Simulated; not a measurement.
# B8N6Nb2, PBE: a self-consistent calculation at fixed positions

Program: an electronic-structure code (development build), plane waves with its own PAW datasets. The cell is a known structure type with other elements put in, then strained and with its atoms displaced. It was generated, and needn't be a real material.

## Input

Lengths are in Å, energies in eV and positions fractional. Keys for the starting density, mixing and convergence are left out.

```yaml
crystal:
  lattice:
    - [2.639779, -0.008403, -0.006746]
    - [1.33669, -5.247351, -0.004068]
    - [0.022453, -0.001157, -8.773157]
  atoms:
    - { symbol: B, position: [0.697617, 0.70783, 0.748485] }
    - { symbol: B, position: [0.330571, 0.278757, 0.255603] }
    - { symbol: "N", position: [0.158836, 0.585309, 0.386843] }
    - { symbol: "N", position: [0.819788, 0.404709, 0.882833] }
    - { symbol: "N", position: [0.839574, 0.383175, 0.624943] }
    - { symbol: "N", position: [0.188785, 0.60584, 0.112724] }
    - { symbol: B, position: [0.387394, 0.266305, 0.751373] }
    - { symbol: B, position: [0.651544, 0.721443, 0.258552] }
    - { symbol: Nb, position: [0.541592, 0.993738, 0.004184] }
    - { symbol: Nb, position: [0.510909, 0.993545, 0.50194] }
    - { symbol: B, position: [0.176288, 0.681671, 0.895197] }
    - { symbol: B, position: [0.861533, 0.298455, 0.378788] }
    - { symbol: B, position: [0.758078, 0.326879, 0.112508] }
    - { symbol: B, position: [0.166398, 0.663051, 0.603789] }
    - { symbol: "N", position: [0.018298, 0.997763, 0.759762] }
    - { symbol: "N", position: [0.967104, 0.04339, 0.247087] }
kpoints:
  mp_grid: { grid: [7, 4, 2], shift: [0.0, 0.5, 0.0] }
magnetization:
  spin_polarized: false
scf:
  occupations: { method: fermi_dirac }
  lower_state_search: "off"
hamiltonian:
  pseudopotentials: { kind: paw }
  xc: pbe
basis:
  ecutwfc: 420
```

## Result

- Free energy: -12631.9620 eV per cell, -789.4976 eV per atom (its zero depends on the PAW datasets)
- Energy extrapolated to zero smearing: -12631.8647 eV per cell
- Valence electrons: 80
- k-points at the start of the run: 28
- Spin: not polarised

Electrons near each atom are the smooth valence density's integral over a sphere (radii in Å: B 1.15, N 1.02, Nb 1.40). The spheres may overlap, only waves up to 11 Å⁻¹ are summed, and the values aren't ionic charges.

| Atom | Electrons |
|---|---|
| B 1 | 3.24 |
| B 2 | 3.66 |
| N 3 | 4.82 |
| N 4 | 4.79 |
| N 5 | 4.82 |
| N 6 | 4.80 |
| B 7 | 2.93 |
| B 8 | 2.74 |
| Nb 9 | 11.74 |
| Nb 10 | 11.70 |
| B 11 | 3.08 |
| B 12 | 3.37 |
| B 13 | 3.11 |
| B 14 | 3.02 |
| N 15 | 4.78 |
| N 16 | 4.92 |

Long-wave Fourier components of the smooth valence density, as its integral over the cell times exp(-iG·r), in electrons:

| h k l | d, Å | Re | Im |
|---|---|---|---|
| 0 0 1 | 8.773 | 0.38 | -0.13 |
| 0 1 0 | 5.243 | 9.55 | -0.98 |
| 0 1 1 | 4.501 | 0.62 | 0.46 |
| 0 1 -1 | 4.500 | -0.41 | 0.72 |
| 0 0 2 | 4.386 | 5.72 | 0.01 |
| 0 1 2 | 3.365 | 7.76 | 1.92 |
| 0 1 -2 | 3.364 | 7.65 | 2.85 |
| 0 0 3 | 2.924 | 0.14 | -0.60 |
| 0 2 0 | 2.622 | 13.7 | -0.72 |
| 1 1 0 | 2.564 | -3.80 | 1.42 |
| 1 0 0 | 2.556 | -0.04 | 2.25 |
| 0 1 3 | 2.554 | 2.11 | -0.54 |
| 0 1 -3 | 2.554 | -4.01 | -0.66 |
| 0 2 1 | 2.512 | -6.15 | 0.20 |

This state isn't known to be the ground state.
